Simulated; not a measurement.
# CrRb2F6, PBE +U: a self-consistent calculation at fixed positions

Program: an electronic-structure code (development build), plane waves with its own PAW datasets. The cell matches entry 1541454 of the Crystallography Open Database, at 0.996 times its volume per atom.

## Input

Lengths are in Å, energies in eV and positions fractional. Keys for the starting density, mixing and convergence are left out.

```yaml
crystal:
  lattice:
    - [0.0, 4.25597282, 4.25597282]
    - [4.25597282, 0.0, 4.25597282]
    - [4.25597282, 4.25597282, 0.0]
  atoms:
    - { symbol: Cr, position: [0.0, 0.0, 0.0] }
    - { symbol: Rb, position: [0.25, 0.25, 0.25] }
    - { symbol: Rb, position: [0.75, 0.75, 0.75] }
    - { symbol: F, position: [0.798, 0.202, 0.202] }
    - { symbol: F, position: [0.202, 0.798, 0.202] }
    - { symbol: F, position: [0.202, 0.798, 0.798] }
    - { symbol: F, position: [0.798, 0.202, 0.798] }
    - { symbol: F, position: [0.202, 0.202, 0.798] }
    - { symbol: F, position: [0.798, 0.798, 0.202] }
kpoints:
  mp_grid: { grid: [4, 4, 4], shift: [0.0, 0.0, 0.0] }
magnetization:
  spin_polarized: true
scf:
  occupations: { method: fermi_dirac }
hamiltonian:
  pseudopotentials: { kind: paw }
  xc: pbe
  hubbard:
    projectors: all-electron-ortho-atomic
    sites: [{ species: Cr, l: d, u_eff: 6.14 }]
basis:
  ecutwfc: 420
```

## Result

- Free energy: -14764.5459 eV per cell, -1640.5051 eV per atom (its zero depends on the PAW datasets)
- Energy extrapolated to zero smearing: -14764.5459 eV per cell
- Valence electrons: 74
- k-points at the start of the run: 36 (the crystal's symmetry wasn't imposed)
- Spin: collinear
- Total spin moment of the cell: about 2.0 μB

Electrons near each atom are the smooth valence density's integral over a sphere (radii in Å: Cr 1.40, Rb 1.40, F 0.96). The spheres may overlap, only waves up to 11 Å⁻¹ are summed, and the values aren't ionic charges. The spin moments are the program's own, from other spheres that don't overlap.

| Atom | Electrons | Spin moment, μB |
|---|---|---|
| Cr 1 | 17.30 | 1.52 |
| Rb 2 | 7.46 | 0.00 |
| Rb 3 | 7.46 | 0.00 |
| F 4 | 6.80 | 0.01 |
| F 5 | 6.80 | 0.01 |
| F 6 | 6.80 | 0.01 |
| F 7 | 6.80 | 0.01 |
| F 8 | 6.80 | 0.01 |
| F 9 | 6.80 | 0.01 |

Eigenvalues of the Hubbard occupation matrices (spin up; spin down):

- Cr 1 3d: 0.25 0.35 0.35 0.97 0.97; 0.15 0.15 0.19 0.30 0.30

Long-wave Fourier components of the smooth valence density, as its integral over the cell times exp(-iG·r), in electrons:

| h k l | d, Å | Re | Im |
|---|---|---|---|
| 0 0 1 | 4.914 | 22.9 | 0.00 |
| 0 1 0 | 4.914 | 22.9 | 0.00 |
| 1 0 0 | 4.914 | 22.9 | 0.00 |
| 1 1 1 | 4.914 | 22.9 | 0.00 |
| 0 1 1 | 4.256 | 13.9 | 0.00 |
| 1 0 1 | 4.256 | 13.9 | 0.00 |
| 1 1 0 | 4.256 | 13.9 | 0.00 |
| 0 1 -1 | 3.009 | 10.4 | 0.00 |
| 1 0 -1 | 3.009 | 10.3 | 0.00 |
| 1 1 2 | 3.009 | 10.3 | 0.00 |
| 1 2 1 | 3.009 | 10.4 | 0.00 |
| 1 -1 0 | 3.009 | 10.4 | 0.00 |
| 2 1 1 | 3.009 | 10.3 | 0.00 |
| 0 1 2 | 2.566 | 6.19 | 0.00 |

This state isn't known to be the ground state.
